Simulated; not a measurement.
# Li4Co2Sn2S8, PBE: a self-consistent calculation at fixed positions

Program: an electronic-structure code (development build), plane waves with its own PAW datasets. The cell is a slab in vacuum. It was generated, and needn't be a real material.

## Input

Lengths are in Å, energies in eV and positions fractional. Keys for the starting density, mixing and convergence are left out.

```yaml
crystal:
  lattice:
    - [7.888394, 0.0, 0.0]
    - [-0.015285, 6.340245, 0.0]
    - [0.0, 0.0, 19.03743]
  atoms:
    - { symbol: Li, position: [0.470913, 0.223485, 0.226977] }
    - { symbol: Li, position: [0.956442, 0.76591, 0.110937] }
    - { symbol: Li, position: [0.209247, 0.331935, 0.059773] }
    - { symbol: Li, position: [0.706275, 0.727942, 0.287502] }
    - { symbol: Co, position: [0.253602, 0.741259, 0.295085] }
    - { symbol: Co, position: [0.730359, 0.276199, 0.065818] }
    - { symbol: Sn, position: [0.954615, 0.26363, 0.241006] }
    - { symbol: Sn, position: [0.443134, 0.787079, 0.109296] }
    - { symbol: S, position: [0.228839, 0.360023, 0.27341] }
    - { symbol: S, position: [0.713743, 0.929723, 0.057998] }
    - { symbol: S, position: [0.944339, 0.873084, 0.23092] }
    - { symbol: S, position: [0.448127, 0.399771, 0.10829] }
    - { symbol: S, position: [0.974602, 0.395495, 0.105443] }
    - { symbol: S, position: [0.473335, 0.843974, 0.232094] }
    - { symbol: S, position: [0.732262, 0.416568, 0.289525] }
    - { symbol: S, position: [0.243174, 0.929132, 0.048931] }
kpoints:
  mp_grid: { grid: [3, 3, 1], shift: [0.5, 0.5, 0.0] }
magnetization:
  spin_polarized: false
scf:
  occupations: { method: fermi_dirac }
  lower_state_search: "off"
hamiltonian:
  pseudopotentials: { kind: paw }
  xc: pbe
basis:
  ecutwfc: 420
```

## Result

- Free energy: -30339.9076 eV per cell, -1896.2442 eV per atom (its zero depends on the PAW datasets)
- Energy extrapolated to zero smearing: -30339.5660 eV per cell
- Valence electrons: 122
- k-points at the start of the run: 5
- Spin: not polarised

Electrons near each atom are the smooth valence density's integral over a sphere (radii in Å: Li 1.40, Co 1.39, Sn 1.40, S 1.32). The spheres may overlap, only waves up to 11 Å⁻¹ are summed, and the values aren't ionic charges.

| Atom | Electrons |
|---|---|
| Li 1 | 2.84 |
| Li 2 | 2.85 |
| Li 3 | 3.22 |
| Li 4 | 3.39 |
| Co 5 | 16.14 |
| Co 6 | 16.41 |
| Sn 7 | 12.42 |
| Sn 8 | 12.55 |
| S 9 | 5.34 |
| S 10 | 5.30 |
| S 11 | 5.24 |
| S 12 | 5.34 |
| S 13 | 5.39 |
| S 14 | 5.47 |
| S 15 | 5.50 |
| S 16 | 5.45 |

Long-wave Fourier components of the smooth valence density, as its integral over the cell times exp(-iG·r), in electrons:

| h k l | d, Å | Re | Im |
|---|---|---|---|
| 0 0 1 | 19.037 | 46.3 | -88.5 |
| 0 0 2 | 9.519 | -25.6 | -37.7 |
| 1 0 0 | 7.888 | -3.05 | -0.77 |
| 1 0 1 | 7.287 | -14.5 | 10.3 |
| 1 0 -1 | 7.287 | -2.17 | 13.6 |
| 0 0 3 | 6.346 | 12.6 | -3.25 |
| 0 1 0 | 6.340 | -2.79 | -0.19 |
| 1 0 2 | 6.074 | 1.59 | 23.7 |
| 1 0 -2 | 6.074 | -23.5 | 6.20 |
| 0 1 1 | 6.015 | 7.88 | -5.03 |
| 0 1 -1 | 6.015 | -0.19 | -14.1 |
| 0 1 2 | 5.277 | -4.10 | -13.1 |
| 0 1 -2 | 5.277 | 14.9 | -7.22 |
| 1 -1 0 | 4.948 | -32.7 | 15.0 |

This state isn't known to be the ground state.
